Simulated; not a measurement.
# AsClLi2, PBE: a self-consistent calculation at fixed positions

Program: an electronic-structure code (development build), plane waves with its own PAW datasets. The cell is a known structure type with other elements put in, at an estimated volume. It was generated, and needn't be a real material.

## Input

Lengths are in Å, energies in eV and positions fractional. Keys for the starting density, mixing and convergence are left out.

```yaml
crystal:
  lattice:
    - [1.874457, 3.246652, 0.0]
    - [-1.874457, 3.246652, 0.0]
    - [-1.874457, 1.082215, 6.334873]
  atoms:
    - { symbol: As, position: [0.5, 0.0, 0.5] }
    - { symbol: Cl, position: [0.0, 0.0, 0.0] }
    - { symbol: Li, position: [0.2313, 0.5374, 0.6939] }
    - { symbol: Li, position: [0.7687, 0.4626, 0.3061] }
kpoints:
  mp_grid: { grid: [6, 6, 3], shift: [0.0, 0.0, 0.0] }
magnetization:
  spin_polarized: false
scf:
  occupations: { method: methfessel_paxton, width: 0.0426 }
  lower_state_search: "off"
hamiltonian:
  pseudopotentials: { kind: paw }
  xc: pbe
basis:
  ecutwfc: 420
```

## Result

- Free energy: -6347.0080 eV per cell, -1586.7520 eV per atom (its zero depends on the PAW datasets)
- Energy extrapolated to zero smearing: -6347.0077 eV per cell
- Valence electrons: 28
- k-points at the start of the run: 34
- Spin: not polarised

Electrons near each atom are the smooth valence density's integral over a sphere (radii in Å: As 1.40, Cl 1.28, Li 1.40). The spheres may overlap, only waves up to 11 Å⁻¹ are summed, and the values aren't ionic charges.

| Atom | Electrons |
|---|---|
| As 1 | 13.88 |
| Cl 2 | 6.12 |
| Li 3 | 2.77 |
| Li 4 | 2.77 |

Long-wave Fourier components of the smooth valence density, as its integral over the cell times exp(-iG·r), in electrons:

| h k l | d, Å | Re | Im |
|---|---|---|---|
| 0 0 1 | 6.335 | -9.16 | 0.00 |
| 1 1 0 | 3.200 | -6.16 | 0.00 |
| 0 1 1 | 3.200 | -6.15 | 0.00 |
| 1 0 0 | 3.200 | -6.16 | 0.00 |
| 0 0 2 | 3.167 | 11.4 | 0.00 |
| 0 1 0 | 3.072 | 10.2 | 0.00 |
| 1 0 -1 | 3.072 | 10.2 | 0.00 |
| 1 1 1 | 3.072 | 10.2 | 0.00 |
| 0 1 2 | 2.681 | 15.2 | 0.00 |
| 1 0 1 | 2.681 | 15.2 | 0.00 |
| 1 1 -1 | 2.681 | 15.2 | 0.00 |
| 0 1 -1 | 2.469 | -4.29 | 0.00 |
| 1 0 -2 | 2.469 | -4.31 | 0.00 |
| 1 1 2 | 2.469 | -4.31 | 0.00 |

This state isn't known to be the ground state.
